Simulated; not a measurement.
# Mn2V2O7, r2SCAN: a self-consistent calculation at fixed positions

Program: an electronic-structure code (development build), plane waves with its own PAW datasets. The cell is a slab in vacuum. It was generated, and needn't be a real material.

## Input

Lengths are in Å, energies in eV and positions fractional. Keys for the starting density, mixing and convergence are left out.

```yaml
crystal:
  lattice:
    - [5.191786, 0.0, 0.0]
    - [0.825532, 5.597263, 0.0]
    - [0.0, 0.0, 21.86484643]
  atoms:
    - { symbol: Mn, position: [0.725812, 0.992174, 0.61124813] }
    - { symbol: Mn, position: [0.634842, 0.489966, 0.51936602] }
    - { symbol: V, position: [0.216217, 0.074779, 0.50301852] }
    - { symbol: V, position: [0.910639, 0.753527, 0.38875187] }
    - { symbol: O, position: [0.057075, 0.918817, 0.44495394] }
    - { symbol: O, position: [0.941463, 0.18755, 0.5439502] }
    - { symbol: O, position: [0.413066, 0.29845, 0.58749234] }
    - { symbol: O, position: [0.357594, 0.277839, 0.46066156] }
    - { symbol: O, position: [0.922227, 0.638695, 0.59259844] }
    - { symbol: O, position: [0.771481, 0.541515, 0.42752505] }
    - { symbol: O, position: [0.442471, 0.845469, 0.54034369] }
kpoints:
  mp_grid: { grid: [4, 3, 1], shift: [0.5, 0.5, 0.0] }
magnetization:
  spin_polarized: false
scf:
  occupations: { method: fermi_dirac }
  lower_state_search: "off"
hamiltonian:
  pseudopotentials: { kind: paw }
  xc: r2scan
efield:
  axis: 3
  dipole_correction: true
  amplitude: 0.056
basis:
  ecutwfc: 500
```

## Result

- Free energy: -17609.1716 eV per cell, -1600.8338 eV per atom (its zero depends on the PAW datasets)
- Energy extrapolated to zero smearing: -17608.8745 eV per cell
- Valence electrons: 98
- k-points at the start of the run: 6
- Spin: not polarised

Electrons near each atom are the smooth valence density's integral over a sphere (radii in Å: Mn 1.40, V 1.40, O 0.95). The spheres may overlap, only waves up to 11 Å⁻¹ are summed, and the values aren't ionic charges.

| Atom | Electrons |
|---|---|
| Mn 1 | 13.74 |
| Mn 2 | 13.82 |
| V 3 | 14.00 |
| V 4 | 12.83 |
| O 5 | 5.74 |
| O 6 | 5.67 |
| O 7 | 5.38 |
| O 8 | 5.61 |
| O 9 | 5.33 |
| O 10 | 5.62 |
| O 11 | 5.61 |

Long-wave Fourier components of the smooth valence density, as its integral over the cell times exp(-iG·r), in electrons:

| h k l | d, Å | Re | Im |
|---|---|---|---|
| 0 0 1 | 21.865 | -87.3 | 6.81 |
| 0 0 2 | 10.932 | 59.8 | -11.4 |
| 0 0 3 | 7.288 | -26.9 | 12.6 |
| 0 1 0 | 5.597 | 8.13 | 2.75 |
| 0 0 4 | 5.466 | 0.80 | -10.3 |
| 0 1 1 | 5.422 | 1.36 | 6.01 |
| 0 1 -1 | 5.422 | -13.7 | -6.19 |
| 1 0 0 | 5.136 | 3.36 | 16.2 |
| 1 0 1 | 5.000 | -6.05 | -20.3 |
| 1 0 -1 | 5.000 | 3.27 | -2.79 |
| 0 1 2 | 4.982 | -10.1 | -15.3 |
| 0 1 -2 | 4.982 | 12.9 | 2.45 |
| 1 0 2 | 4.649 | 3.88 | 14.0 |
| 1 0 -2 | 4.649 | -11.0 | -14.0 |

This state isn't known to be the ground state.
